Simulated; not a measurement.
# InZr3, r2SCAN: a self-consistent calculation at fixed positions

Program: an electronic-structure code (development build), plane waves with its own PAW datasets. The cell is a known structure type with other elements put in, at an estimated volume, with no exact symmetry. It was generated, and needn't be a real material.

## Input

Lengths are in Å, energies in eV and positions fractional. Keys for the starting density, mixing and convergence are left out.

```yaml
crystal:
  lattice:
    - [4.22504225, -0.0199203, 0.09077902]
    - [-0.0199203, 4.48582904, 0.04499747]
    - [0.09077902, 0.04499747, 4.393389]
  atoms:
    - { symbol: In, position: [0.968474, 0.95362, 0.031647] }
    - { symbol: Zr, position: [0.011625, 0.529725, 0.535933] }
    - { symbol: Zr, position: [0.462221, 0.004279, 0.518743] }
    - { symbol: Zr, position: [0.516507, 0.508955, 0.018783] }
kpoints:
  mp_grid: { grid: [4, 4, 4], shift: [0.0, 0.0, 0.0] }
magnetization:
  spin_polarized: false
scf:
  occupations: { method: tetrahedron }
  lower_state_search: "off"
hamiltonian:
  pseudopotentials: { kind: paw }
  xc: r2scan
basis:
  ecutwfc: 500
```

## Result

- Free energy: -18197.2800 eV per cell, -4549.3200 eV per atom (its zero depends on the PAW datasets)
- Valence electrons: 49
- k-points at the start of the run: 36
- Spin: not polarised

Electrons near each atom are the smooth valence density's integral over a sphere (radii in Å: In 1.40, Zr 1.40). The spheres may overlap, only waves up to 11 Å⁻¹ are summed, and the values aren't ionic charges.

| Atom | Electrons |
|---|---|
| In 1 | 11.84 |
| Zr 2 | 10.22 |
| Zr 3 | 10.16 |
| Zr 4 | 10.18 |

Long-wave Fourier components of the smooth valence density, as its integral over the cell times exp(-iG·r), in electrons:

| h k l | d, Å | Re | Im |
|---|---|---|---|
| 0 1 0 | 4.485 | 1.17 | 4.77 |
| 0 0 1 | 4.390 | 1.46 | -0.06 |
| 1 0 0 | 4.222 | 1.54 | 0.23 |
| 0 1 1 | 3.170 | 1.32 | 0.18 |
| 1 0 1 | 3.109 | 2.11 | 3.89 |
| 0 1 -1 | 3.105 | 0.84 | 2.99 |
| 1 -1 0 | 3.089 | 1.95 | -3.28 |
| 1 1 0 | 3.059 | 1.08 | 2.96 |
| 1 0 -1 | 2.981 | 0.85 | 3.99 |
| 1 1 1 | 2.564 | 19.8 | -1.27 |
| 1 -1 1 | 2.547 | 20.3 | -2.47 |
| 1 -1 -1 | 2.507 | 19.6 | 4.26 |
| 1 1 -1 | 2.459 | 17.9 | 5.01 |
| 0 2 0 | 2.243 | 16.0 | 0.93 |

This state isn't known to be the ground state.
